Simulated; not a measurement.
# PrS2Rb, PBE: a self-consistent calculation at fixed positions

Program: an electronic-structure code (development build), plane waves with its own PAW datasets. The cell is strained, with displaced atoms. It was generated, and needn't be a real material.

## Input

Lengths are in Å, energies in eV and positions fractional. Keys for the starting density, mixing and convergence are left out.

```yaml
crystal:
  lattice:
    - [4.288133, -0.038314, 0.044725]
    - [-2.177247, 3.645048, -0.02188]
    - [-2.074256, 1.228794, 7.635829]
  atoms:
    - { symbol: Pr, position: [0.440738, 0.453163, 0.487907] }
    - { symbol: S, position: [0.235593, 0.724911, 0.688076] }
    - { symbol: S, position: [0.800295, 0.252313, 0.306169] }
    - { symbol: Rb, position: [0.021281, 0.009919, 0.994348] }
kpoints:
  mp_grid: { grid: [5, 5, 3], shift: [0.5, 0.5, 0.5] }
magnetization:
  spin_polarized: false
scf:
  occupations: { method: fermi_dirac }
  lower_state_search: "off"
hamiltonian:
  pseudopotentials: { kind: paw }
  xc: pbe
basis:
  ecutwfc: 420
```

## Result

- Free energy: -12012.4701 eV per cell, -3003.1175 eV per atom (its zero depends on the PAW datasets)
- Energy extrapolated to zero smearing: -12012.2164 eV per cell
- Valence electrons: 34
- k-points at the start of the run: 38
- Spin: not polarised

Electrons near each atom are the smooth valence density's integral over a sphere (radii in Å: Pr 1.40, S 1.32, Rb 1.40). The spheres may overlap, only waves up to 11 Å⁻¹ are summed, and the values aren't ionic charges.

| Atom | Electrons |
|---|---|
| Pr 1 | 10.43 |
| S 2 | 5.35 |
| S 3 | 5.40 |
| Rb 4 | 7.47 |

Long-wave Fourier components of the smooth valence density, as its integral over the cell times exp(-iG·r), in electrons:

| h k l | d, Å | Re | Im |
|---|---|---|---|
| 0 0 1 | 7.657 | -7.31 | -0.62 |
| 0 0 2 | 3.828 | 7.13 | 1.31 |
| 1 -1 -1 | 3.662 | -0.13 | -0.95 |
| 1 0 0 | 3.626 | 0.04 | -3.43 |
| 0 1 0 | 3.581 | -2.15 | -2.38 |
| 1 -1 0 | 3.558 | 5.13 | 1.47 |
| 1 0 -1 | 3.470 | 4.72 | 2.05 |
| 0 1 1 | 3.458 | 5.18 | 1.77 |
| 1 0 1 | 3.113 | 14.5 | 1.64 |
| 1 -1 -2 | 3.097 | 14.7 | -2.08 |
| 0 1 -1 | 3.065 | 15.3 | 1.12 |
| 1 -1 1 | 2.917 | 1.04 | -1.40 |
| 0 1 2 | 2.847 | 2.74 | -1.86 |
| 1 0 -2 | 2.838 | 1.15 | -2.34 |

This state isn't known to be the ground state.
